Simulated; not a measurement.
# RhF5Cu, PBEsol: a self-consistent calculation at fixed positions

Program: an electronic-structure code (development build), plane waves with its own PAW datasets. The cell is a known structure type with other elements put in, then strained and with its atoms displaced. It was generated, and needn't be a real material.

## Input

Lengths are in Å, energies in eV and positions fractional. Keys for the starting density, mixing and convergence are left out.

```yaml
crystal:
  lattice:
    - [5.308538, 0.095519, -0.054293]
    - [0.116736, 4.774621, 0.021285]
    - [-0.595474, -1.065911, 3.366715]
  atoms:
    - { symbol: Rh, position: [0.010961, 0.994408, 0.996228] }
    - { symbol: F, position: [0.136818, 0.280815, 0.780224] }
    - { symbol: F, position: [0.872446, 0.694552, 0.1988] }
    - { symbol: F, position: [0.503976, 0.492924, 0.505747] }
    - { symbol: F, position: [0.645892, 0.124114, 0.854234] }
    - { symbol: F, position: [0.298701, 0.845529, 0.10712] }
    - { symbol: Cu, position: [0.48194, 0.516332, 0.0094] }
kpoints:
  mp_grid: { grid: [4, 4, 5], shift: [0.5, 0.0, 0.5] }
magnetization:
  spin_polarized: false
scf:
  occupations: { method: gaussian, width: 0.0212 }
  lower_state_search: "off"
hamiltonian:
  pseudopotentials: { kind: paw }
  xc: pbesol
basis:
  ecutwfc: 420
```

## Result

- Free energy: -16923.2995 eV per cell, -2417.6142 eV per atom (its zero depends on the PAW datasets)
- Energy extrapolated to zero smearing: -16923.2975 eV per cell
- Valence electrons: 71
- k-points at the start of the run: 40
- Spin: not polarised

Electrons near each atom are the smooth valence density's integral over a sphere (radii in Å: Rh 1.40, F 0.96, Cu 1.40). The spheres may overlap, only waves up to 11 Å⁻¹ are summed, and the values aren't ionic charges.

| Atom | Electrons |
|---|---|
| Rh 1 | 16.84 |
| F 2 | 6.67 |
| F 3 | 6.64 |
| F 4 | 6.76 |
| F 5 | 6.65 |
| F 6 | 6.91 |
| Cu 7 | 19.66 |

Long-wave Fourier components of the smooth valence density, as its integral over the cell times exp(-iG·r), in electrons:

| h k l | d, Å | Re | Im |
|---|---|---|---|
| 1 0 0 | 5.221 | -6.40 | -3.92 |
| 0 1 0 | 4.560 | -4.62 | 2.33 |
| 1 -1 0 | 3.455 | 27.0 | 0.10 |
| 1 1 0 | 3.414 | 26.3 | 0.64 |
| 0 0 1 | 3.365 | 31.4 | 0.78 |
| 0 1 -1 | 3.195 | -10.4 | 1.09 |
| 1 0 -1 | 3.088 | -0.68 | -2.65 |
| 1 1 -1 | 2.942 | 21.8 | 1.70 |
| 1 0 1 | 2.625 | 0.59 | -3.94 |
| 2 0 0 | 2.611 | 21.1 | -0.42 |
| 1 -1 1 | 2.550 | 2.62 | 0.50 |
| 0 1 1 | 2.392 | 17.4 | 5.75 |
| 1 -1 -1 | 2.292 | 19.1 | 1.27 |
| 0 2 0 | 2.280 | 15.5 | -3.07 |

This state isn't known to be the ground state.
